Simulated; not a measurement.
# Li4B2O7Al, RPBE: a self-consistent calculation at fixed positions

Program: an electronic-structure code (development build), plane waves with its own PAW datasets. The cell is a crystal's, with a point defect. It was generated, and needn't be a real material.

## Input

Lengths are in Å, energies in eV and positions fractional. Keys for the starting density, mixing and convergence are left out.

```yaml
crystal:
  lattice:
    - [-2.881227, 0.16857, 4.867657]
    - [2.616257, 0.116408, 4.710161]
    - [2.697655, 5.427464, 0.08715]
  atoms:
    - { symbol: Li, position: [0.476091, 0.485062, 0.25051] }
    - { symbol: Li, position: [0.75648, 0.789624, 0.240134] }
    - { symbol: Li, position: [0.507807, 0.522567, 0.746168] }
    - { symbol: Li, position: [0.231813, 0.227046, 0.749459] }
    - { symbol: B, position: [0.119045, 0.134222, 0.247977] }
    - { symbol: B, position: [0.859521, 0.877367, 0.744759] }
    - { symbol: O, position: [0.303869, 0.15766, 0.084968] }
    - { symbol: O, position: [0.143885, 0.326403, 0.394585] }
    - { symbol: O, position: [0.270042, 0.766815, 0.413812] }
    - { symbol: O, position: [0.766723, 0.265602, 0.092519] }
    - { symbol: O, position: [0.694389, 0.851345, 0.908539] }
    - { symbol: O, position: [0.851209, 0.683421, 0.584331] }
    - { symbol: Al, position: [0.743278, 0.236832, 0.599872] }
    - { symbol: O, position: [0.233211, 0.737914, 0.90286] }
kpoints:
  mp_grid: { grid: [4, 4, 4], shift: [0.0, 0.0, 0.5] }
magnetization:
  spin_polarized: false
scf:
  occupations: { method: fermi_dirac }
  lower_state_search: "off"
hamiltonian:
  pseudopotentials: { kind: paw }
  xc: rpbe
basis:
  ecutwfc: 420
```

## Result

- Free energy: -5653.6457 eV per cell, -403.8318 eV per atom (its zero depends on the PAW datasets)
- Energy extrapolated to zero smearing: -5653.4925 eV per cell
- Valence electrons: 63
- k-points at the start of the run: 32
- Spin: not polarised

Electrons near each atom are the smooth valence density's integral over a sphere (radii in Å: Li 1.40, B 1.15, O 0.95, Al 1.40). The spheres may overlap, only waves up to 11 Å⁻¹ are summed, and the values aren't ionic charges.

| Atom | Electrons |
|---|---|
| Li 1 | 3.42 |
| Li 2 | 3.48 |
| Li 3 | 3.69 |
| Li 4 | 3.41 |
| B 5 | 3.54 |
| B 6 | 3.71 |
| O 7 | 5.55 |
| O 8 | 5.60 |
| O 9 | 5.60 |
| O 10 | 5.53 |
| O 11 | 5.60 |
| O 12 | 5.57 |
| Al 13 | 2.39 |
| O 14 | 5.48 |

Long-wave Fourier components of the smooth valence density, as its integral over the cell times exp(-iG·r), in electrons:

| h k l | d, Å | Re | Im |
|---|---|---|---|
| 0 0 1 | 5.446 | 3.44 | -2.12 |
| 1 1 0 | 4.777 | -3.97 | -0.43 |
| 1 0 0 | 4.529 | 1.79 | -3.97 |
| 1 0 -1 | 4.380 | -0.55 | 3.40 |
| 0 1 1 | 4.300 | -3.60 | -3.83 |
| 0 1 0 | 4.254 | 0.35 | 4.24 |
| 1 1 1 | 3.702 | -2.29 | -0.83 |
| 1 1 -1 | 3.490 | 8.08 | 2.20 |
| 1 0 1 | 2.977 | -9.93 | 3.10 |
| 0 1 2 | 2.883 | -8.97 | 2.41 |
| 1 0 -2 | 2.852 | -8.95 | -0.95 |
| 0 1 -1 | 2.841 | 15.0 | -4.62 |
| 2 1 0 | 2.775 | -11.1 | -3.96 |
| 1 -1 -1 | 2.745 | -3.03 | -2.09 |

This state isn't known to be the ground state.
